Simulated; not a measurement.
# ZrB12, r2SCAN: a self-consistent calculation at fixed positions

Program: an electronic-structure code (development build), plane waves with its own PAW datasets. The cell is a slab in vacuum. It was generated, and needn't be a real material.

## Input

Lengths are in Å, energies in eV and positions fractional. Keys for the starting density, mixing and convergence are left out.

```yaml
crystal:
  lattice:
    - [5.119985, 0.0, 0.0]
    - [2.587249, -4.413058, 0.0]
    - [0.0, 0.0, 19.98836983]
  atoms:
    - { symbol: Zr, position: [0.218047, 0.232849, 0.53743314] }
    - { symbol: B, position: [0.66218, 0.654871, 0.5041948] }
    - { symbol: B, position: [0.331841, 0.674296, 0.5010977] }
    - { symbol: B, position: [0.202338, 0.900093, 0.42524729] }
    - { symbol: B, position: [0.560484, 0.884929, 0.42731152] }
    - { symbol: B, position: [0.757572, 0.790549, 0.57357669] }
    - { symbol: B, position: [0.563091, 0.232527, 0.43736959] }
    - { symbol: B, position: [0.907914, 0.204803, 0.43859959] }
    - { symbol: B, position: [0.143476, 0.757115, 0.57475272] }
    - { symbol: B, position: [0.772896, 0.114036, 0.57385477] }
    - { symbol: B, position: [0.878892, 0.564767, 0.437928] }
    - { symbol: B, position: [0.227556, 0.547391, 0.43166409] }
    - { symbol: B, position: [0.674029, 0.336136, 0.50416557] }
kpoints:
  mp_grid: { grid: [4, 4, 1], shift: [0.0, 0.5, 0.0] }
magnetization:
  spin_polarized: false
scf:
  occupations: { method: methfessel_paxton, width: 0.0228 }
  lower_state_search: "off"
hamiltonian:
  pseudopotentials: { kind: paw }
  xc: r2scan
efield:
  axis: 3
  dipole_correction: true
basis:
  ecutwfc: 500
```

## Result

- Free energy: -6066.1094 eV per cell, -466.6238 eV per atom (its zero depends on the PAW datasets)
- Energy extrapolated to zero smearing: -6066.1096 eV per cell
- Valence electrons: 48
- k-points at the start of the run: 8
- Spin: not polarised

Electrons near each atom are the smooth valence density's integral over a sphere (radii in Å: Zr 1.40, B 1.15). The spheres may overlap, only waves up to 11 Å⁻¹ are summed, and the values aren't ionic charges.

| Atom | Electrons |
|---|---|
| Zr 1 | 9.93 |
| B 2 | 3.82 |
| B 3 | 3.63 |
| B 4 | 3.33 |
| B 5 | 3.15 |
| B 6 | 2.95 |
| B 7 | 3.43 |
| B 8 | 3.55 |
| B 9 | 2.86 |
| B 10 | 2.99 |
| B 11 | 3.44 |
| B 12 | 3.33 |
| B 13 | 3.88 |

Long-wave Fourier components of the smooth valence density, as its integral over the cell times exp(-iG·r), in electrons:

| h k l | d, Å | Re | Im |
|---|---|---|---|
| 0 0 1 | 19.988 | -44.2 | -0.37 |
| 0 0 2 | 9.994 | 34.3 | 0.48 |
| 0 0 3 | 6.663 | -21.3 | -0.12 |
| 0 0 4 | 4.997 | 8.67 | -0.78 |
| 1 1 0 | 4.441 | -2.98 | -1.39 |
| 1 0 0 | 4.417 | 0.55 | -3.62 |
| 0 1 0 | 4.413 | -0.04 | -3.69 |
| 1 1 1 | 4.335 | 2.05 | 0.37 |
| 1 1 -1 | 4.335 | 3.74 | 2.86 |
| 1 0 1 | 4.313 | 0.17 | 4.56 |
| 1 0 -1 | 4.313 | -0.85 | 2.52 |
| 0 1 1 | 4.309 | 1.14 | 4.69 |
| 0 1 -1 | 4.309 | -0.44 | 2.89 |
| 1 1 2 | 4.058 | -1.33 | 0.22 |

This state isn't known to be the ground state.
